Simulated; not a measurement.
# Cs2Co4SeS5, r2SCAN: a self-consistent calculation at fixed positions

Program: an electronic-structure code (development build), plane waves with its own PAW datasets. The cell is a crystal's, with a point defect. It was generated, and needn't be a real material.

## Input

Lengths are in Å, energies in eV and positions fractional. Keys for the starting density, mixing and convergence are left out.

```yaml
crystal:
  lattice:
    - [4.836068, 5.884184, -0.033215]
    - [4.849132, -5.894921, -0.02004]
    - [0.030669, 0.006236, -5.676118]
  atoms:
    - { symbol: Cs, position: [0.634252, 0.323167, 0.737427] }
    - { symbol: Cs, position: [0.347836, 0.636747, 0.301999] }
    - { symbol: Co, position: [0.843902, 0.854144, 0.990749] }
    - { symbol: Co, position: [0.132339, 0.10064, 0.517159] }
    - { symbol: Co, position: [0.153281, 0.150118, 0.004828] }
    - { symbol: Co, position: [0.852419, 0.87676, 0.49948] }
    - { symbol: Se, position: [0.10151, 0.892325, 0.729741] }
    - { symbol: S, position: [0.937392, 0.115402, 0.276048] }
    - { symbol: S, position: [0.636021, 0.817427, 0.745441] }
    - { symbol: S, position: [0.38348, 0.172151, 0.227908] }
    - { symbol: S, position: [0.853453, 0.643802, 0.213705] }
    - { symbol: S, position: [0.150694, 0.38457, 0.756052] }
kpoints:
  mp_grid: { grid: [3, 3, 3], shift: [0.5, 0.0, 0.0] }
magnetization:
  spin_polarized: false
scf:
  occupations: { method: fermi_dirac }
  lower_state_search: "off"
hamiltonian:
  pseudopotentials: { kind: paw }
  xc: r2scan
basis:
  ecutwfc: 500
```

## Result

- Free energy: -41909.8366 eV per cell, -3492.4864 eV per atom (its zero depends on the PAW datasets)
- Energy extrapolated to zero smearing: -41909.6627 eV per cell
- Valence electrons: 132
- k-points at the start of the run: 14
- Spin: not polarised

Electrons near each atom are the smooth valence density's integral over a sphere (radii in Å: Cs 1.40, Co 1.39, Se 1.40, S 1.32). The spheres may overlap, only waves up to 11 Å⁻¹ are summed, and the values aren't ionic charges.

| Atom | Electrons |
|---|---|
| Cs 1 | 6.68 |
| Cs 2 | 6.70 |
| Co 3 | 16.99 |
| Co 4 | 17.39 |
| Co 5 | 16.82 |
| Co 6 | 17.01 |
| Se 7 | 15.58 |
| S 8 | 5.60 |
| S 9 | 5.48 |
| S 10 | 5.30 |
| S 11 | 5.36 |
| S 12 | 5.20 |

Long-wave Fourier components of the smooth valence density, as its integral over the cell times exp(-iG·r), in electrons:

| h k l | d, Å | Re | Im |
|---|---|---|---|
| 0 1 0 | 7.489 | 48.5 | 7.04 |
| 1 0 0 | 7.473 | 45.1 | -5.89 |
| 1 -1 0 | 5.889 | 68.2 | -9.34 |
| 0 0 1 | 5.676 | -3.25 | 11.8 |
| 1 1 0 | 4.842 | 1.37 | 2.30 |
| 1 0 1 | 4.541 | -0.39 | 8.94 |
| 0 1 1 | 4.539 | -9.74 | 5.32 |
| 0 1 -1 | 4.508 | -1.85 | -12.1 |
| 1 0 -1 | 4.499 | -4.77 | -6.66 |
| 1 -1 1 | 4.091 | 10.3 | 2.69 |
| 1 -1 -1 | 4.082 | -9.25 | -3.10 |
| 0 2 0 | 3.744 | -8.25 | 8.38 |
| 2 0 0 | 3.736 | -13.2 | -10.0 |
| 1 1 1 | 3.704 | -14.3 | 9.01 |

This state isn't known to be the ground state.
